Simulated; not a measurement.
# Rh2Si2Er, PBE: a self-consistent calculation at fixed positions

Program: an electronic-structure code (development build), plane waves with its own PAW datasets. The cell is a known structure type with other elements put in, then strained and with its atoms displaced. It was generated, and needn't be a real material.

## Input

Lengths are in Å, energies in eV and positions fractional. Keys for the starting density, mixing and convergence are left out.

```yaml
crystal:
  lattice:
    - [-0.02775, 3.998089, -0.005905]
    - [4.097444, -0.02775, -0.060722]
    - [2.108663, 1.992347, -5.03064]
  atoms:
    - { symbol: Rh, position: [0.714298, 0.261244, 0.502652] }
    - { symbol: Rh, position: [0.287429, 0.814858, 0.478359] }
    - { symbol: Si, position: [0.330763, 0.417814, 0.233769] }
    - { symbol: Si, position: [0.683795, 0.641741, 0.738596] }
    - { symbol: Er, position: [0.024706, 0.968107, 0.040878] }
kpoints:
  mp_grid: { grid: [5, 5, 4], shift: [0.5, 0.5, 0.5] }
magnetization:
  spin_polarized: false
scf:
  occupations: { method: fermi_dirac }
  lower_state_search: "off"
hamiltonian:
  pseudopotentials: { kind: paw }
  xc: pbe
basis:
  ecutwfc: 420
```

## Result

- Free energy: -26167.6586 eV per cell, -5233.5317 eV per atom (its zero depends on the PAW datasets)
- Energy extrapolated to zero smearing: -26167.3714 eV per cell
- Valence electrons: 64
- k-points at the start of the run: 50
- Spin: not polarised

Electrons near each atom are the smooth valence density's integral over a sphere (radii in Å: Rh 1.40, Si 1.40, Er 1.40). The spheres may overlap, only waves up to 11 Å⁻¹ are summed, and the values aren't ionic charges.

| Atom | Electrons |
|---|---|
| Rh 1 | 16.62 |
| Rh 2 | 16.65 |
| Si 3 | 3.94 |
| Si 4 | 3.83 |
| Er 5 | 20.09 |

Long-wave Fourier components of the smooth valence density, as the integral over the cell of the density times exp(-iG·r), in electrons:

| h k l | d, Å | Re | Im |
|---|---|---|---|
| 0 0 1 | 4.996 | -10.4 | -6.41 |
| 0 1 1 | 3.830 | 11.9 | -0.24 |
| 0 1 0 | 3.751 | 17.6 | 2.82 |
| 1 0 1 | 3.716 | 15.7 | -6.54 |
| 1 0 0 | 3.708 | 9.00 | -2.48 |
| 1 -1 0 | 2.881 | -5.14 | -9.48 |
| 1 1 1 | 2.841 | -3.62 | 0.38 |
| 0 1 2 | 2.622 | 13.9 | -4.10 |
| 1 0 2 | 2.563 | 9.27 | -8.15 |
| 1 0 -1 | 2.555 | 19.4 | 0.79 |
| 0 1 -1 | 2.547 | 8.06 | 6.82 |
| 1 -1 -1 | 2.516 | 29.9 | 1.81 |
| 0 0 2 | 2.498 | 27.4 | -4.36 |
| 1 1 2 | 2.494 | 28.8 | -7.92 |

This state isn't known to be the ground state. Spin polarisation was switched off, and a magnetic state may lie much lower.
